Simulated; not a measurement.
# Si2Mo2PrC, PBE +U: a self-consistent calculation at fixed positions

Program: an electronic-structure code (development build), plane waves with its own PAW datasets. The cell is strained, with displaced atoms. It was generated, and needn't be a real material.

## Input

Lengths are in Å, energies in eV and positions fractional. Keys for the starting density, mixing and convergence are left out.

```yaml
crystal:
  lattice:
    - [4.317425, -0.05611, 0.143598]
    - [-0.05611, 3.884023, 0.00117]
    - [0.184334, 0.001502, 5.489151]
  atoms:
    - { symbol: Si, position: [0.472772, 0.490787, 0.250312] }
    - { symbol: Si, position: [0.468719, 0.499289, 0.726835] }
    - { symbol: Mo, position: [0.997615, 0.522283, 0.992864], spin: 2.0 }
    - { symbol: Mo, position: [0.493476, 0.991195, 0.986497], spin: 2.0 }
    - { symbol: Pr, position: [0.998311, 0.964877, 0.502955], spin: 2.0 }
    - { symbol: C, position: [0.992512, 0.009294, 0.00654] }
kpoints:
  mp_grid: { grid: [4, 5, 4], shift: [0.5, 0.5, 0.5] }
magnetization:
  spin_polarized: true
scf:
  occupations: { method: methfessel_paxton, width: 0.0325 }
hamiltonian:
  pseudopotentials: { kind: paw }
  xc: pbe
  hubbard:
    projectors: all-electron-ortho-atomic
    sites: [{ species: Pr, l: f, u_eff: 2.34 }]
total_charge: -2
basis:
  ecutwfc: 420
```

## Result

- Free energy: -18337.7040 eV per cell, -3056.2840 eV per atom (its zero depends on the PAW datasets)
- Energy extrapolated to zero smearing: -18337.7041 eV per cell
- Valence electrons: 55
- k-points at the start of the run: 40
- Spin: collinear
- Total spin moment of the cell: about 2.2 μB

Electrons near each atom are the smooth valence density's integral over a sphere (radii in Å: Si 1.40, Mo 1.40, Pr 1.40, C 1.06). The spheres may overlap, only waves up to 11 Å⁻¹ are summed, and the values aren't ionic charges. The spin moments are the program's own, from other spheres that don't overlap.

| Atom | Electrons | Spin moment, μB |
|---|---|---|
| Si 1 | 4.03 | 0.00 |
| Si 2 | 4.09 | 0.00 |
| Mo 3 | 13.73 | 0.01 |
| Mo 4 | 13.55 | -0.01 |
| Pr 5 | 10.77 | 2.01 |
| C 6 | 4.28 | -0.01 |

Eigenvalues of the Hubbard occupation matrices (spin up; spin down):

- Pr 5 4f: 0.02 0.03 0.03 0.06 0.08 0.98 0.98; 0.01 0.01 0.01 0.02 0.02 0.03 0.03

Long-wave Fourier components of the smooth valence density, as its integral over the cell times exp(-iG·r), in electrons:

| h k l | d, Å | Re | Im |
|---|---|---|---|
| 0 0 1 | 5.480 | 16.3 | 1.53 |
| 1 0 0 | 4.309 | 7.13 | -0.88 |
| 0 1 0 | 3.883 | 6.60 | 3.33 |
| 1 0 1 | 3.503 | -3.85 | -0.46 |
| 1 0 -1 | 3.282 | -3.65 | 0.18 |
| 0 1 1 | 3.171 | -3.40 | 0.50 |
| 0 1 -1 | 3.165 | -2.99 | -0.21 |
| 1 -1 0 | 2.925 | -5.50 | -1.61 |
| 1 1 0 | 2.846 | -5.57 | 1.81 |
| 0 0 2 | 2.740 | 19.3 | 1.21 |
| 1 -1 1 | 2.629 | -15.8 | -0.67 |
| 1 1 1 | 2.574 | -15.2 | -1.66 |
| 1 -1 -1 | 2.534 | -14.9 | 1.01 |
| 1 1 -1 | 2.480 | -14.3 | 0.05 |

This state isn't known to be the ground state. An open f shell has many self-consistent states, and a run often ends in a higher one.
